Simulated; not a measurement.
# Au2Ge2Ca2, r2SCAN: a self-consistent calculation at fixed positions

Program: an electronic-structure code (development build), plane waves with its own PAW datasets. The cell is a known structure type with other elements put in, at an estimated volume. It was generated, and needn't be a real material.

## Input

Lengths are in Å, energies in eV and positions fractional. Keys for the starting density, mixing and convergence are left out.

```yaml
crystal:
  lattice:
    - [-2.175294, 3.429448, 3.755831]
    - [4.350587, 0.0, 0.0]
    - [2.175294, 3.429448, -3.755831]
  atoms:
    - { symbol: Au, position: [0.89909, 0.68259, 0.53391] }
    - { symbol: Au, position: [0.46609, 0.68259, 0.10091] }
    - { symbol: Ge, position: [0.3206, 0.013, 0.2946] }
    - { symbol: Ge, position: [0.7054, 0.013, 0.6794] }
    - { symbol: Ca, position: [0.3058, 0.3058, 0.6942] }
    - { symbol: Ca, position: [0.8876, 0.3876, 0.1124] }
kpoints:
  mp_grid: { grid: [4, 5, 4], shift: [0.0, 0.0, 0.0] }
magnetization:
  spin_polarized: false
scf:
  occupations: { method: methfessel_paxton, width: 0.1347 }
  lower_state_search: "off"
hamiltonian:
  pseudopotentials: { kind: paw }
  xc: r2scan
basis:
  ecutwfc: 500
```

## Result

- Free energy: -38580.3981 eV per cell, -6430.0663 eV per atom (its zero depends on the PAW datasets)
- Energy extrapolated to zero smearing: -38580.3987 eV per cell
- Valence electrons: 86
- k-points at the start of the run: 27
- Spin: not polarised

Electrons near each atom are the smooth valence density's integral over a sphere (radii in Å: Au 1.40, Ge 1.40, Ca 1.40). The spheres may overlap, only waves up to 11 Å⁻¹ are summed, and the values aren't ionic charges.

| Atom | Electrons |
|---|---|
| Au 1 | 18.17 |
| Au 2 | 18.17 |
| Ge 3 | 13.29 |
| Ge 4 | 13.29 |
| Ca 5 | 8.60 |
| Ca 6 | 8.65 |

Long-wave Fourier components of the smooth valence density, as its integral over the cell times exp(-iG·r), in electrons:

| h k l | d, Å | Re | Im |
|---|---|---|---|
| 1 0 0 | 5.065 | -8.02 | 4.46 |
| 0 0 1 | 5.065 | -8.02 | -4.46 |
| 0 1 0 | 3.765 | 2.92 | 13.0 |
| 1 -1 -1 | 3.765 | 2.92 | 13.0 |
| 1 0 -1 | 3.756 | -0.96 | -13.4 |
| 0 1 1 | 3.674 | -1.97 | 0.00 |
| 1 -1 0 | 3.674 | -1.97 | 0.00 |
| 1 0 1 | 3.429 | -27.1 | 0.00 |
| 1 -1 -2 | 2.626 | -13.7 | -3.86 |
| 2 -1 -1 | 2.626 | -13.7 | -3.86 |
| 0 1 -1 | 2.626 | -13.7 | -3.86 |
| 1 1 0 | 2.626 | -13.7 | -3.86 |
| 0 1 2 | 2.535 | -10.9 | 22.9 |
| 1 1 1 | 2.535 | -10.9 | -22.9 |

This state isn't known to be the ground state.
